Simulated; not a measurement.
# Te8Ni2C2, a composed functional: a self-consistent calculation at fixed positions

Program: an electronic-structure code (development build), plane waves with its own PAW datasets. The cell is a slab in vacuum. It was generated, and needn't be a real material.

## Input

Lengths are in Å, energies in eV and positions fractional. Keys for the starting density, mixing and convergence are left out.

```yaml
crystal:
  lattice:
    - [9.982956, 0.0, 0.0]
    - [0.014314, 6.20805, 0.0]
    - [0.0, 0.0, 17.634899]
  atoms:
    - { symbol: Te, position: [0.777479, 0.144341, 0.036796] }
    - { symbol: Te, position: [0.044237, 0.607071, 0.264863] }
    - { symbol: Te, position: [0.84717, 0.347086, 0.128935] }
    - { symbol: Te, position: [0.906739, 0.881142, 0.168159] }
    - { symbol: Te, position: [0.485616, 0.352208, 0.139368] }
    - { symbol: Te, position: [0.417245, 0.885348, 0.106724] }
    - { symbol: Te, position: [0.586095, 0.085618, 0.20884] }
    - { symbol: Te, position: [0.28971, 0.599216, 0.010755] }
    - { symbol: Ni, position: [0.189579, 0.234243, 0.131098] }
    - { symbol: Ni, position: [0.968154, 0.714809, 0.004073] }
    - { symbol: C, position: [0.850387, 0.244798, 0.250787] }
    - { symbol: C, position: [0.699001, 0.767007, 0.136646] }
kpoints:
  mp_grid: { grid: [2, 3, 1], shift: [0.5, 0.0, 0.0] }
magnetization:
  spin_polarized: false
scf:
  occupations: { method: methfessel_paxton, width: 0.1802 }
  lower_state_search: "off"
hamiltonian:
  pseudopotentials: { kind: paw }
  xc:
    exchange: { pbe: { weight: 1.0, kappa: 0.547, mu: 0.2505 } }
    correlation: lyp
basis:
  ecutwfc: 420
```

## Result

- Free energy: -68119.9313 eV per cell, -5676.6609 eV per atom (its zero depends on the PAW datasets)
- Energy extrapolated to zero smearing: -68119.9470 eV per cell
- Valence electrons: 172
- k-points at the start of the run: 3
- Spin: not polarised

Electrons near each atom are the smooth valence density's integral over a sphere (radii in Å: Te 1.40, Ni 1.38, C 1.06). The spheres may overlap, only waves up to 11 Å⁻¹ are summed, and the values aren't ionic charges.

| Atom | Electrons |
|---|---|
| Te 1 | 14.47 |
| Te 2 | 13.96 |
| Te 3 | 14.55 |
| Te 4 | 14.08 |
| Te 5 | 14.34 |
| Te 6 | 14.08 |
| Te 7 | 14.38 |
| Te 8 | 13.98 |
| Ni 9 | 16.89 |
| Ni 10 | 16.89 |
| C 11 | 3.18 |
| C 12 | 3.24 |

Long-wave Fourier components of the smooth valence density, as its integral over the cell times exp(-iG·r), in electrons:

| h k l | d, Å | Re | Im |
|---|---|---|---|
| 0 0 1 | 17.635 | 107 | -103 |
| 1 0 0 | 9.983 | 18.2 | 9.48 |
| 0 0 2 | 8.817 | 4.59 | -91.4 |
| 1 0 1 | 8.688 | 17.1 | -3.69 |
| 1 0 -1 | 8.688 | -2.88 | 8.94 |
| 1 0 2 | 6.609 | 9.73 | 1.15 |
| 1 0 -2 | 6.609 | -3.23 | -17.9 |
| 0 1 0 | 6.208 | 1.06 | -5.41 |
| 0 0 3 | 5.878 | -22.5 | -26.1 |
| 0 1 1 | 5.856 | -14.3 | -7.28 |
| 0 1 -1 | 5.856 | 16.6 | 5.55 |
| 1 1 0 | 5.277 | -3.56 | 40.6 |
| 1 -1 0 | 5.266 | -27.3 | -0.63 |
| 0 1 2 | 5.076 | -32.6 | 2.02 |

This state isn't known to be the ground state.
